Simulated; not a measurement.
# Cs4H4, r2SCAN: a self-consistent calculation at fixed positions

Program: an electronic-structure code (development build), plane waves with its own PAW datasets. The cell is strained, with displaced atoms. It was generated, and needn't be a real material.

## Input

Lengths are in Å, energies in eV and positions fractional. Keys for the starting density, mixing and convergence are left out.

```yaml
crystal:
  lattice:
    - [-3.270776, 0.067887, 3.393279]
    - [3.280484, -6.381126, 3.267214]
    - [3.027331, 6.263746, 3.285608]
  atoms:
    - { symbol: Cs, position: [0.991518, 0.994789, 0.987978] }
    - { symbol: Cs, position: [0.003908, 0.503592, 0.512461] }
    - { symbol: Cs, position: [0.500298, 0.981789, 0.48896] }
    - { symbol: Cs, position: [0.504786, 0.50691, 0.002171] }
    - { symbol: H, position: [0.998022, 0.236974, 0.753203] }
    - { symbol: H, position: [0.989735, 0.755885, 0.254114] }
    - { symbol: H, position: [0.506525, 0.242076, 0.250163] }
    - { symbol: H, position: [0.501077, 0.736382, 0.751347] }
kpoints:
  mp_grid: { grid: [4, 3, 3], shift: [0.5, 0.5, 0.0] }
magnetization:
  spin_polarized: false
scf:
  occupations: { method: fermi_dirac }
  lower_state_search: "off"
hamiltonian:
  pseudopotentials: { kind: paw }
  xc: r2scan
basis:
  ecutwfc: 500
```

## Result

- Free energy: -22809.4767 eV per cell, -2851.1846 eV per atom (its zero depends on the PAW datasets)
- Energy extrapolated to zero smearing: -22809.4767 eV per cell
- Valence electrons: 40
- k-points at the start of the run: 18
- Spin: not polarised

Electrons near each atom are the smooth valence density's integral over a sphere (radii in Å: Cs 1.40, H 0.66). The spheres may overlap, only waves up to 11 Å⁻¹ are summed, and the values aren't ionic charges.

| Atom | Electrons |
|---|---|
| Cs 1 | 6.68 |
| Cs 2 | 6.68 |
| Cs 3 | 6.68 |
| Cs 4 | 6.68 |
| H 5 | 0.59 |
| H 6 | 0.60 |
| H 7 | 0.59 |
| H 8 | 0.60 |

Long-wave Fourier components of the smooth valence density, as its integral over the cell times exp(-iG·r), in electrons:

| h k l | d, Å | Re | Im |
|---|---|---|---|
| 0 1 0 | 7.473 | 0.07 | 1.52 |
| 0 0 1 | 7.285 | 0.02 | 0.50 |
| 0 1 -1 | 6.319 | -0.01 | 0.05 |
| 1 0 0 | 4.708 | -0.01 | 0.47 |
| 0 1 1 | 4.543 | 0.04 | -0.76 |
| 1 0 1 | 4.044 | 0.06 | 1.61 |
| 1 1 0 | 4.008 | 0.15 | -0.24 |
| 1 -1 0 | 3.960 | 0.21 | 0.70 |
| 1 0 -1 | 3.870 | -0.10 | -0.58 |
| 0 2 -1 | 3.861 | -0.27 | -1.25 |
| 1 -1 1 | 3.831 | 13.5 | 0.07 |
| 0 1 -2 | 3.783 | -0.04 | -1.14 |
| 0 2 0 | 3.737 | 13.0 | 0.33 |
| 1 1 -1 | 3.722 | 13.0 | -0.15 |

This state isn't known to be the ground state.
